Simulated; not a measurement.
# Si4, r2SCAN: a self-consistent calculation at fixed positions

Program: an electronic-structure code (development build), plane waves with its own PAW datasets. The cell is a known structure type with other elements put in, then strained and with its atoms displaced. It was generated, and needn't be a real material.

## Input

Lengths are in Å, energies in eV and positions fractional. Keys for the starting density, mixing and convergence are left out.

```yaml
crystal:
  lattice:
    - [2.037555, 1.365048, -0.03929]
    - [2.060738, -1.399026, -0.048643]
    - [0.138101, -0.021528, -6.624345]
  atoms:
    - { symbol: Si, position: [0.22972, 0.823189, 0.816492] }
    - { symbol: Si, position: [0.220042, 0.61069, 0.361741] }
    - { symbol: Si, position: [0.848903, 0.189884, 0.133355] }
    - { symbol: Si, position: [0.741351, 0.274933, 0.63508] }
kpoints:
  mp_grid: { grid: [8, 8, 3], shift: [0.0, 0.5, 0.5] }
magnetization:
  spin_polarized: false
scf:
  occupations: { method: fermi_dirac }
  lower_state_search: "off"
hamiltonian:
  pseudopotentials: { kind: paw }
  xc: r2scan
basis:
  ecutwfc: 500
```

## Result

- Free energy: -2544.2256 eV per cell, -636.0564 eV per atom (its zero depends on the PAW datasets)
- Energy extrapolated to zero smearing: -2544.2038 eV per cell
- Valence electrons: 16
- k-points at the start of the run: 96
- Spin: not polarised

Electrons near each atom are the smooth valence density's integral over a sphere (radii in Å: Si 1.40). The spheres may overlap, only waves up to 11 Å⁻¹ are summed, and the values aren't ionic charges.

| Atom | Electrons |
|---|---|
| Si 1 | 5.40 |
| Si 2 | 5.06 |
| Si 3 | 4.76 |
| Si 4 | 5.69 |

Long-wave Fourier components of the smooth valence density, as its integral over the cell times exp(-iG·r), in electrons:

| h k l | d, Å | Re | Im |
|---|---|---|---|
| 0 0 1 | 6.620 | -0.74 | 0.52 |
| 0 0 2 | 3.310 | -1.74 | -0.42 |
| 0 1 0 | 2.309 | 0.00 | -0.16 |
| 1 0 0 | 2.274 | 0.31 | -0.06 |
| 0 0 3 | 2.207 | 0.06 | -0.28 |
| 0 1 1 | 2.200 | 0.24 | 0.18 |
| 1 0 1 | 2.163 | 0.09 | -0.06 |
| 0 1 -1 | 2.160 | 0.25 | -0.16 |
| 1 0 -1 | 2.138 | 0.11 | 0.10 |
| 1 1 0 | 2.048 | 0.46 | 0.01 |
| 1 1 1 | 1.980 | 0.02 | 0.10 |
| 1 1 -1 | 1.933 | -0.07 | -0.04 |
| 0 1 2 | 1.920 | 0.16 | 0.05 |
| 1 0 2 | 1.890 | -0.36 | -0.04 |

This state isn't known to be the ground state.
